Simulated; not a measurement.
# LaV, HSE06: a self-consistent calculation at fixed positions

Program: an electronic-structure code (development build), plane waves with its own PAW datasets. The cell is a known structure type with other elements put in, then strained and with its atoms displaced. It was generated, and needn't be a real material.

## Input

Lengths are in Å, energies in eV and positions fractional. Keys for the starting density, mixing and convergence are left out.

```yaml
crystal:
  lattice:
    - [0.111478, 3.007619, 2.981493]
    - [3.089646, 0.057231, 3.035739]
    - [3.107825, 3.080045, 0.039052]
  atoms:
    - { symbol: La, position: [0.999154, 0.02599, 0.97991] }
    - { symbol: V, position: [0.498762, 0.500787, 0.490207], spin: 2.0 }
kpoints:
  mp_grid: { grid: [3, 3, 3], shift: [0, 0, 0] }
magnetization:
  spin_polarized: true
scf:
  occupations: { method: fermi_dirac }
hamiltonian:
  pseudopotentials: { kind: paw }
  xc: hse06
basis:
  ecutwfc: 420
```

## Result

The hybrid ran on the mesh above. Its free energy and density were then corrected to a 5×5×5 mesh, by adding the change that a PBE run showed between the two meshes.

- Free energy: -9163.9729 eV per cell, -4581.9864 eV per atom (its zero depends on the PAW datasets)
- Valence electrons: 24
- k-points at the start of the run: 14
- Spin: collinear
- Total spin moment of the cell: about 4.0 μB

Electrons near each atom are the smooth valence density's integral over a sphere (radii in Å: La 1.40, V 1.40). The spheres may overlap, only waves up to 11 Å⁻¹ are summed, and the values aren't ionic charges. The spin moments are the program's own, from other spheres that don't overlap.

| Atom | Electrons | Spin moment, μB |
|---|---|---|
| La 1 | 8.29 | 0.20 |
| V 2 | 12.07 | 3.11 |

Long-wave Fourier components of the smooth valence density, as its integral over the cell times exp(-iG·r), in electrons:

| h k l | d, Å | Re | Im |
|---|---|---|---|
| 1 1 1 | 3.561 | -4.23 | -0.77 |
| 0 0 1 | 3.500 | -4.29 | 0.07 |
| 0 1 0 | 3.473 | -4.33 | -0.77 |
| 1 0 0 | 3.391 | -4.28 | -0.05 |
| 0 1 1 | 3.040 | 12.4 | 0.32 |
| 1 0 1 | 3.013 | 12.3 | 1.10 |
| 1 1 0 | 2.988 | 12.1 | -0.59 |
| 1 1 2 | 2.187 | 8.31 | 0.99 |
| 1 2 1 | 2.165 | 8.19 | 0.03 |
| 0 1 -1 | 2.128 | 7.95 | -0.92 |
| 2 1 1 | 2.115 | 7.94 | 0.41 |
| 1 0 -1 | 2.099 | 7.84 | -0.54 |
| 1 -1 0 | 2.095 | 7.84 | 0.36 |
| 1 2 2 | 1.866 | -4.27 | -0.72 |

This state isn't known to be the ground state.
